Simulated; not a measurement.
# TmY, PBE: a self-consistent calculation at fixed positions

Program: an electronic-structure code (development build), plane waves with its own PAW datasets. The cell is a known structure type with other elements put in, then strained and with its atoms displaced. It was generated, and needn't be a real material.

## Input

Lengths are in Å, energies in eV and positions fractional. Keys for the starting density, mixing and convergence are left out.

```yaml
crystal:
  lattice:
    - [3.580583, 0.039323, 0.048694]
    - [0.039323, 3.656523, 0.116265]
    - [0.048694, 0.116265, 3.701761]
  atoms:
    - { symbol: Tm, position: [0.52282, 0.48019, 0.529362], spin: 2.0 }
    - { symbol: "Y", position: [0.99209, 0.995351, 0.991488] }
kpoints:
  mp_grid: { grid: [5, 5, 5], shift: [0.0, 0.5, 0.0] }
magnetization:
  spin_polarized: true
scf:
  occupations: { method: fermi_dirac, width: 0.0283 }
hamiltonian:
  pseudopotentials: { kind: paw }
  xc: pbe
basis:
  ecutwfc: 420
```

## Result

- Free energy: -16759.2721 eV per cell, -8379.6361 eV per atom (its zero depends on the PAW datasets)
- Energy extrapolated to zero smearing: -16759.2630 eV per cell
- Valence electrons: 34
- k-points at the start of the run: 63
- Spin: collinear
- Total spin moment of the cell: about 1.0 μB

Electrons near each atom are the smooth valence density's integral over a sphere (radii in Å: Tm 1.40, Y 1.40). The spheres may overlap, only waves up to 11 Å⁻¹ are summed, and the values aren't ionic charges. The spin moments are the program's own, from other spheres that don't overlap.

| Atom | Electrons | Spin moment, μB |
|---|---|---|
| Tm 1 | 21.10 | 1.18 |
| Y 2 | 9.16 | -0.08 |

Long-wave Fourier components of the smooth valence density, as its integral over the cell times exp(-iG·r), in electrons:

| h k l | d, Å | Re | Im |
|---|---|---|---|
| 0 0 1 | 3.695 | -10.7 | 3.57 |
| 0 1 0 | 3.651 | -10.9 | -1.98 |
| 1 0 0 | 3.579 | -10.8 | 2.78 |
| 0 1 1 | 2.682 | 19.2 | -0.51 |
| 1 0 1 | 2.605 | 17.9 | -4.19 |
| 1 1 0 | 2.582 | 18.6 | 0.07 |
| 1 0 -1 | 2.538 | 18.3 | 0.57 |
| 1 -1 0 | 2.530 | 17.8 | -3.66 |
| 0 1 -1 | 2.519 | 17.6 | 4.18 |
| 1 1 1 | 2.182 | -9.02 | 2.99 |
| 1 -1 -1 | 2.113 | -9.04 | 0.93 |
| 1 -1 1 | 2.063 | -7.76 | 5.44 |
| 1 1 -1 | 2.057 | -8.77 | -1.89 |
| 0 0 2 | 1.848 | 12.5 | -3.64 |

This state isn't known to be the ground state. An open f shell has many self-consistent states, and a run often ends in a higher one.
